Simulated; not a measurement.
# Rh2YCa2, PBEsol: a self-consistent calculation at fixed positions

Program: an electronic-structure code (development build), plane waves with its own PAW datasets. The cell is a known structure type with other elements put in, at an estimated volume. It was generated, and needn't be a real material.

## Input

Lengths are in Å, energies in eV and positions fractional. Keys for the starting density, mixing and convergence are left out.

```yaml
crystal:
  lattice:
    - [0.0, 4.377713, 0.0]
    - [4.377713, 0.0, 0.0]
    - [2.188857, 2.188857, -5.386448]
  atoms:
    - { symbol: Rh, position: [0.75, 0.25, 0.5] }
    - { symbol: Rh, position: [0.25, 0.75, 0.5] }
    - { symbol: "Y", position: [0.0, 0.0, 0.0] }
    - { symbol: Ca, position: [0.375, 0.375, 0.25] }
    - { symbol: Ca, position: [0.625, 0.625, 0.75] }
kpoints:
  mp_grid: { grid: [5, 5, 4], shift: [0.5, 0.5, 0.5] }
magnetization:
  spin_polarized: false
scf:
  occupations: { method: methfessel_paxton, width: 0.0353 }
  lower_state_search: "off"
hamiltonian:
  pseudopotentials: { kind: paw }
  xc: pbesol
basis:
  ecutwfc: 420
```

## Result

- Free energy: -20058.9469 eV per cell, -4011.7894 eV per atom (its zero depends on the PAW datasets)
- Energy extrapolated to zero smearing: -20058.9469 eV per cell
- Valence electrons: 65
- k-points at the start of the run: 30
- Spin: not polarised

Electrons near each atom are the smooth valence density's integral over a sphere (radii in Å: Rh 1.40, Y 1.40, Ca 1.40). The spheres may overlap, only waves up to 11 Å⁻¹ are summed, and the values aren't ionic charges.

| Atom | Electrons |
|---|---|
| Rh 1 | 16.29 |
| Rh 2 | 16.29 |
| Y 3 | 8.78 |
| Ca 4 | 9.06 |
| Ca 5 | 9.06 |

Long-wave Fourier components of the smooth valence density, as its integral over the cell times exp(-iG·r), in electrons:

| h k l | d, Å | Re | Im |
|---|---|---|---|
| 0 0 1 | 5.386 | -21.1 | 0.00 |
| 0 1 0 | 4.056 | -2.94 | 0.00 |
| 0 1 1 | 4.056 | -2.94 | 0.00 |
| 1 0 0 | 4.056 | -2.94 | 0.00 |
| 1 0 1 | 4.056 | -2.94 | 0.00 |
| 1 1 1 | 3.095 | -5.18 | 0.00 |
| 1 -1 0 | 3.095 | -5.19 | 0.00 |
| 0 1 2 | 2.776 | 12.2 | 0.00 |
| 1 0 2 | 2.776 | 12.2 | 0.00 |
| 0 1 -1 | 2.776 | 12.2 | 0.00 |
| 1 0 -1 | 2.776 | 12.2 | 0.00 |
| 0 0 2 | 2.693 | 13.6 | 0.00 |
| 1 1 0 | 2.684 | 23.8 | 0.00 |
| 1 1 2 | 2.684 | 23.8 | 0.00 |

This state isn't known to be the ground state.
